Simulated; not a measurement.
# F4V, r2SCAN +U with spin-orbit coupling: a self-consistent calculation at fixed positions

Program: an electronic-structure code (development build), plane waves with its own PAW datasets. The cell is a crystal's, with a point defect. It was generated, and needn't be a real material.

## Input

Lengths are in Å, energies in eV and positions fractional. Keys for the starting density, mixing and convergence are left out.

```yaml
crystal:
  lattice:
    - [4.7357, -0.058637, -0.019346]
    - [-0.058637, 4.656245, 0.016688]
    - [-0.01303, 0.01124, 3.043805]
  atoms:
    - { symbol: F, position: [0.334261, 0.327886, 0.024292] }
    - { symbol: F, position: [0.183182, 0.830665, 0.46061] }
    - { symbol: F, position: [0.664478, 0.716288, 0.005617] }
    - { symbol: F, position: [0.839239, 0.21855, 0.503581] }
    - { symbol: V, position: [0.961022, 0.031538, 0.038139], spin: 2, spin_axis: [0.99992, -0.01238, -0.00408] }
kpoints:
  mp_grid: { grid: [4, 4, 6], shift: [0.5, 0.5, 0.0] }
magnetization:
  noncollinear: true
  spin_orbit: true
scf:
  occupations: { method: fermi_dirac, width: 0.0997 }
hamiltonian:
  pseudopotentials: { kind: paw_fr }
  xc: r2scan
  hubbard:
    projectors: all-electron-ortho-atomic
    sites: [{ species: V, l: d, u_eff: 5.55 }]
basis:
  ecutwfc: 500
```

## Result

- Free energy: -6151.9450 eV per cell, -1230.3890 eV per atom (its zero depends on the PAW datasets)
- Energy extrapolated to zero smearing: -6151.9141 eV per cell
- Valence electrons: 41
- k-points at the start of the run: 96
- Spin: spinor wavefunctions
- Total spin moment of the cell: about (1.0, 0.0, 0.0) μB

Electrons near each atom are the smooth valence density's integral over a sphere (radii in Å: F 0.96, V 1.40). The spheres may overlap, only waves up to 11 Å⁻¹ are summed, and the values aren't ionic charges. The spin moments are the program's own, under a smooth weight round each atom that overlaps its neighbours', so an atom can show some of a neighbour's spin and they needn't add up to the total.

| Atom | Electrons | Spin moment (x, y, z), μB |
|---|---|---|
| F 1 | 6.50 | -0.42, 0.01, 0.00 |
| F 2 | 6.72 | 0.08, 0.00, 0.00 |
| F 3 | 6.58 | -0.21, 0.00, 0.00 |
| F 4 | 6.83 | 0.25, 0.00, 0.00 |
| V 5 | 12.60 | 1.57, -0.02, -0.01 |

Eigenvalues of the Hubbard occupation matrices (spin and orbital together):

- V 5 3d: 0.05 0.06 0.07 0.09 0.16 0.18 0.20 0.24 0.80 0.99

Long-wave Fourier components of the smooth valence density, as the integral over the cell of the density times exp(-iG·r), in electrons:

| h k l | d, Å | Re | Im |
|---|---|---|---|
| 1 0 0 | 4.734 | 9.33 | 1.97 |
| 0 1 0 | 4.655 | 9.87 | -1.95 |
| 1 -1 0 | 3.361 | 11.3 | 4.64 |
| 1 1 0 | 3.279 | 12.4 | -1.18 |
| 0 0 1 | 3.044 | 7.84 | -4.22 |
| 1 0 -1 | 2.570 | -1.55 | 3.61 |
| 0 1 1 | 2.556 | 0.49 | -2.03 |
| 1 0 1 | 2.551 | -4.12 | 0.24 |
| 0 1 -1 | 2.539 | -0.19 | 1.75 |
| 2 0 0 | 2.367 | -3.59 | 3.89 |
| 0 2 0 | 2.328 | -7.26 | 1.44 |
| 1 -1 -1 | 2.269 | 20.6 | 5.95 |
| 1 -1 1 | 2.244 | 19.7 | 2.70 |
| 1 1 -1 | 2.231 | -8.35 | 5.01 |

This state isn't known to be the ground state.
